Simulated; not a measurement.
# Mo2Co6, PBE: a self-consistent calculation at fixed positions

Program: an electronic-structure code (development build), plane waves with its own PAW datasets. The cell matches entry 2310283 of the Crystallography Open Database, at 1.027 times its volume per atom.

## Input

Lengths are in Å, energies in eV and positions fractional. Keys for the starting density, mixing and convergence are left out.

```yaml
crystal:
  lattice:
    - [5.169519, 0.0, 0.0]
    - [-2.58476, 4.476938, 0.0]
    - [0.0, 0.0, 4.148629]
  atoms:
    - { symbol: Mo, position: [0.3333, 0.6667, 0.25] }
    - { symbol: Mo, position: [0.6666, 0.3333, 0.75] }
    - { symbol: Co, position: [0.8373, 0.6746, 0.25] }
    - { symbol: Co, position: [0.1627, 0.8373, 0.75] }
    - { symbol: Co, position: [0.3254, 0.1627, 0.25] }
    - { symbol: Co, position: [0.1627, 0.3254, 0.75] }
    - { symbol: Co, position: [0.8373, 0.1627, 0.25] }
    - { symbol: Co, position: [0.6746, 0.8373, 0.75] }
kpoints:
  mp_grid: { grid: [4, 4, 4], shift: [0.0, 0.0, 0.5] }
magnetization:
  spin_polarized: false
scf:
  occupations: { method: fermi_dirac }
  lower_state_search: "off"
hamiltonian:
  pseudopotentials: { kind: paw }
  xc: pbe
basis:
  ecutwfc: 420
```

## Result

- Free energy: -40669.4046 eV per cell, -5083.6756 eV per atom (its zero depends on the PAW datasets)
- Energy extrapolated to zero smearing: -40669.2566 eV per cell
- Valence electrons: 130
- k-points at the start of the run: 14
- Spin: not polarised

Electrons near each atom are the smooth valence density's integral over a sphere (radii in Å: Mo 1.40, Co 1.39). The spheres may overlap, only waves up to 11 Å⁻¹ are summed, and the values aren't ionic charges.

| Atom | Electrons |
|---|---|
| Mo 1 | 12.90 |
| Mo 2 | 12.90 |
| Co 3 | 17.08 |
| Co 4 | 17.08 |
| Co 5 | 17.08 |
| Co 6 | 17.08 |
| Co 7 | 17.08 |
| Co 8 | 17.08 |

Long-wave Fourier components of the smooth valence density, as its integral over the cell times exp(-iG·r), in electrons:

| h k l | d, Å | Re | Im |
|---|---|---|---|
| 0 1 0 | 4.477 | 6.76 | 0.00 |
| 1 0 0 | 4.477 | 6.75 | 0.00 |
| 1 -1 0 | 4.477 | 6.75 | 0.00 |
| 0 1 1 | 3.043 | -7.27 | 0.00 |
| 0 1 -1 | 3.043 | 7.27 | 0.00 |
| 1 0 1 | 3.043 | 7.27 | 0.00 |
| 1 0 -1 | 3.043 | -7.27 | 0.00 |
| 1 -1 1 | 3.043 | -7.27 | 0.00 |
| 1 -1 -1 | 3.043 | 7.27 | 0.00 |
| 1 1 0 | 2.585 | -10.1 | 0.00 |
| 1 -2 0 | 2.585 | -10.1 | 0.00 |
| 2 -1 0 | 2.585 | -10.1 | 0.01 |
| 0 2 0 | 2.239 | -36.5 | 0.00 |
| 2 0 0 | 2.239 | -36.5 | 0.00 |

This state isn't known to be the ground state.
